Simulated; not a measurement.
# Cu4La3Mg2, PBE: a self-consistent calculation at fixed positions

Program: an electronic-structure code (development build), plane waves with its own PAW datasets. The cell is a crystal's, with a point defect. It was generated, and needn't be a real material.

## Input

Lengths are in Å, energies in eV and positions fractional. Keys for the starting density, mixing and convergence are left out.

```yaml
crystal:
  lattice:
    - [7.967812, 0.003741, 0.011906]
    - [0.003741, 7.930866, 0.017449]
    - [0.005957, 0.00873, 3.970286]
  atoms:
    - { symbol: Cu, position: [0.395502, 0.874399, 0.927297] }
    - { symbol: Cu, position: [0.115057, 0.418431, 0.031682] }
    - { symbol: Cu, position: [0.623174, 0.122089, 0.974525] }
    - { symbol: Cu, position: [0.88325, 0.574429, 0.978968] }
    - { symbol: La, position: [0.127571, 0.66418, 0.44531] }
    - { symbol: La, position: [0.785999, 0.340061, 0.529677] }
    - { symbol: La, position: [0.687636, 0.827067, 0.501072] }
    - { symbol: Mg, position: [0.944117, 0.00646, 0.03916] }
    - { symbol: Mg, position: [0.525893, 0.538188, 0.952977] }
kpoints:
  mp_grid: { grid: [3, 3, 5], shift: [0.5, 0.0, 0.0] }
magnetization:
  spin_polarized: false
scf:
  occupations: { method: fermi_dirac }
  lower_state_search: "off"
hamiltonian:
  pseudopotentials: { kind: paw }
  xc: pbe
basis:
  ecutwfc: 420
```

## Result

- Free energy: -49096.2931 eV per cell, -5455.1437 eV per atom (its zero depends on the PAW datasets)
- Energy extrapolated to zero smearing: -49096.1626 eV per cell
- Valence electrons: 129
- k-points at the start of the run: 23
- Spin: not polarised

Electrons near each atom are the smooth valence density's integral over a sphere (radii in Å: Cu 1.40, La 1.40, Mg 1.40). The spheres may overlap, only waves up to 11 Å⁻¹ are summed, and the values aren't ionic charges.

| Atom | Electrons |
|---|---|
| Cu 1 | 18.24 |
| Cu 2 | 18.51 |
| Cu 3 | 18.37 |
| Cu 4 | 18.76 |
| La 5 | 8.28 |
| La 6 | 8.28 |
| La 7 | 8.27 |
| Mg 8 | 8.86 |
| Mg 9 | 8.88 |

Long-wave Fourier components of the smooth valence density, as its integral over the cell times exp(-iG·r), in electrons:

| h k l | d, Å | Re | Im |
|---|---|---|---|
| 1 0 0 | 7.968 | 4.26 | 17.5 |
| 0 1 0 | 7.931 | -11.4 | 9.74 |
| 1 1 0 | 5.624 | -20.6 | 1.19 |
| 1 -1 0 | 5.618 | -40.0 | 8.22 |
| 2 0 0 | 3.984 | 12.0 | -5.20 |
| 0 0 1 | 3.970 | 60.4 | 8.21 |
| 0 2 0 | 3.965 | 24.8 | 1.36 |
| 2 1 0 | 3.561 | -26.2 | 10.7 |
| 2 -1 0 | 3.559 | 25.2 | 1.55 |
| 1 0 1 | 3.558 | -4.88 | -12.9 |
| 0 1 1 | 3.557 | -7.12 | -0.27 |
| 1 2 0 | 3.551 | 38.8 | 0.67 |
| 1 0 -1 | 3.549 | 0.94 | 13.1 |
| 1 -2 0 | 3.549 | -14.5 | 3.42 |

This state isn't known to be the ground state.
